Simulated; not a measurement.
# Cd8Ge8, r2SCAN: a self-consistent calculation at fixed positions

Program: an electronic-structure code (development build), plane waves with its own PAW datasets. The cell is a known structure type with other elements put in, at an estimated volume. It was generated, and needn't be a real material.

## Input

Lengths are in Å, energies in eV and positions fractional. Keys for the starting density, mixing and convergence are left out.

```yaml
crystal:
  lattice:
    - [6.057854, 0.0, 0.0]
    - [0.0, 7.726081, 0.0]
    - [0.0, 0.0, 7.981651]
  atoms:
    - { symbol: Cd, position: [0.456, 0.119, 0.872] }
    - { symbol: Cd, position: [0.044, 0.881, 0.372] }
    - { symbol: Cd, position: [0.956, 0.381, 0.128] }
    - { symbol: Cd, position: [0.544, 0.619, 0.628] }
    - { symbol: Cd, position: [0.544, 0.881, 0.128] }
    - { symbol: Cd, position: [0.956, 0.119, 0.628] }
    - { symbol: Cd, position: [0.044, 0.619, 0.872] }
    - { symbol: Cd, position: [0.456, 0.381, 0.372] }
    - { symbol: Ge, position: [0.136, 0.072, 0.108] }
    - { symbol: Ge, position: [0.364, 0.928, 0.608] }
    - { symbol: Ge, position: [0.636, 0.428, 0.892] }
    - { symbol: Ge, position: [0.864, 0.572, 0.392] }
    - { symbol: Ge, position: [0.864, 0.928, 0.892] }
    - { symbol: Ge, position: [0.636, 0.072, 0.392] }
    - { symbol: Ge, position: [0.364, 0.572, 0.108] }
    - { symbol: Ge, position: [0.136, 0.428, 0.608] }
kpoints:
  mp_grid: { grid: [3, 3, 3], shift: [0.5, 0.0, 0.5] }
magnetization:
  spin_polarized: false
scf:
  occupations: { method: methfessel_paxton, width: 0.2799 }
  lower_state_search: "off"
hamiltonian:
  pseudopotentials: { kind: paw }
  xc: r2scan
basis:
  ecutwfc: 500
```

## Result

- Free energy: -100562.7411 eV per cell, -6285.1713 eV per atom (its zero depends on the PAW datasets)
- Energy extrapolated to zero smearing: -100562.7381 eV per cell
- Valence electrons: 272
- k-points at the start of the run: 8
- Spin: not polarised

Electrons near each atom are the smooth valence density's integral over a sphere (radii in Å: Cd 1.40, Ge 1.40). The spheres may overlap, only waves up to 11 Å⁻¹ are summed, and the values aren't ionic charges.

| Atom | Electrons |
|---|---|
| Cd 1 | 18.82 |
| Cd 2 | 18.82 |
| Cd 3 | 18.82 |
| Cd 4 | 18.82 |
| Cd 5 | 18.82 |
| Cd 6 | 18.82 |
| Cd 7 | 18.82 |
| Cd 8 | 18.82 |
| Ge 9 | 12.88 |
| Ge 10 | 12.88 |
| Ge 11 | 12.88 |
| Ge 12 | 12.88 |
| Ge 13 | 12.88 |
| Ge 14 | 12.88 |
| Ge 15 | 12.88 |
| Ge 16 | 12.88 |

Long-wave Fourier components of the smooth valence density, as its integral over the cell times exp(-iG·r), in electrons:

| h k l | d, Å | Re | Im |
|---|---|---|---|
| 1 1 1 | 4.093 | -20.9 | 0.00 |
| 1 1 -1 | 4.093 | -20.9 | 0.00 |
| 1 -1 1 | 4.093 | -20.9 | 0.00 |
| 1 -1 -1 | 4.093 | -20.9 | 0.00 |
| 0 0 2 | 3.991 | 14.1 | 0.00 |
| 0 2 0 | 3.863 | 63.4 | 0.00 |
| 0 2 1 | 3.477 | 43.1 | 0.00 |
| 0 2 -1 | 3.477 | -43.1 | 0.00 |
| 1 0 2 | 3.333 | -29.0 | 0.00 |
| 1 0 -2 | 3.333 | 29.0 | 0.00 |
| 1 1 2 | 3.060 | -93.1 | 0.00 |
| 1 1 -2 | 3.060 | 93.1 | 0.00 |
| 1 -1 2 | 3.060 | 93.1 | 0.00 |
| 1 -1 -2 | 3.060 | -93.1 | 0.00 |

This state isn't known to be the ground state.
